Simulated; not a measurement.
# Pt7Sb4Sm3, r2SCAN: a self-consistent calculation at fixed positions

Program: an electronic-structure code (development build), plane waves with its own PAW datasets. The cell is strained, with displaced atoms. It was generated, and needn't be a real material.

## Input

Lengths are in Å, energies in eV and positions fractional. Keys for the starting density, mixing and convergence are left out.

```yaml
crystal:
  lattice:
    - [-0.059988, 4.277817, -0.0962]
    - [8.042171, -2.254046, 0.143062]
    - [-1.82173, 2.344539, -8.09876]
  atoms:
    - { symbol: Pt, position: [0.013568, 0.685634, 0.677346] }
    - { symbol: Pt, position: [0.047988, 0.300418, 0.32454] }
    - { symbol: Sb, position: [0.206891, 0.359136, 0.981016] }
    - { symbol: Sb, position: [0.750438, 0.642869, 0.985149] }
    - { symbol: Pt, position: [0.406667, 0.593304, 0.82572] }
    - { symbol: Pt, position: [0.711439, 0.433048, 0.174978] }
    - { symbol: Sm, position: [0.190373, 0.673055, 0.337684] }
    - { symbol: Sm, position: [0.867401, 0.359456, 0.717625] }
    - { symbol: Pt, position: [0.503372, 0.506424, 0.4791] }
    - { symbol: Sm, position: [0.498203, 0.9851, 0.966238] }
    - { symbol: Sb, position: [0.396034, 0.118851, 0.36943] }
    - { symbol: Sb, position: [0.697413, 0.876957, 0.584899] }
    - { symbol: Pt, position: [0.152559, 0.071564, 0.759783] }
    - { symbol: Pt, position: [0.887419, 0.982405, 0.275028] }
kpoints:
  mp_grid: { grid: [5, 3, 3], shift: [0.5, 0.5, 0.5] }
magnetization:
  spin_polarized: false
scf:
  occupations: { method: fermi_dirac, width: 0.0312 }
  lower_state_search: standard
hamiltonian:
  pseudopotentials: { kind: paw }
  xc: r2scan
basis:
  ecutwfc: 500
```

## Result

- Free energy: -138518.5906 eV per cell, -9894.1850 eV per atom (its zero depends on the PAW datasets)
- Energy extrapolated to zero smearing: -138518.5617 eV per cell
- Valence electrons: 234
- k-points at the start of the run: 23
- Spin: not polarised

Electrons near each atom are the smooth valence density's integral over a sphere (radii in Å: Pt 1.40, Sb 1.40, Sm 1.40). The spheres may overlap, only waves up to 11 Å⁻¹ are summed, and the values aren't ionic charges.

| Atom | Electrons |
|---|---|
| Pt 1 | 17.33 |
| Pt 2 | 17.30 |
| Sb 3 | 13.59 |
| Sb 4 | 13.81 |
| Pt 5 | 17.77 |
| Pt 6 | 17.43 |
| Sm 7 | 13.90 |
| Sm 8 | 13.96 |
| Pt 9 | 17.26 |
| Sm 10 | 13.73 |
| Sb 11 | 13.48 |
| Sb 12 | 13.25 |
| Pt 13 | 17.13 |
| Pt 14 | 17.36 |

Long-wave Fourier components of the smooth valence density, as its integral over the cell times exp(-iG·r), in electrons:

| h k l | d, Å | Re | Im |
|---|---|---|---|
| 0 0 1 | 8.023 | -8.13 | 2.75 |
| 0 1 0 | 7.799 | -24.7 | 0.48 |
| 0 1 -1 | 6.364 | 16.2 | -1.03 |
| 0 1 1 | 5.047 | -26.7 | -7.37 |
| 1 -1 1 | 4.113 | 0.01 | -0.29 |
| 0 0 2 | 4.011 | -24.6 | 25.6 |
| 1 0 0 | 3.992 | 7.79 | 0.38 |
| 1 0 1 | 3.959 | 0.53 | 1.35 |
| 0 1 -2 | 3.953 | -21.4 | 7.77 |
| 1 -1 0 | 3.912 | 17.3 | 5.75 |
| 0 2 0 | 3.900 | 27.7 | -8.88 |
| 0 2 -1 | 3.872 | -7.24 | 5.88 |
| 1 -1 2 | 3.452 | -9.79 | 12.3 |
| 1 -2 1 | 3.385 | -0.02 | -4.44 |

This state isn't known to be the ground state.
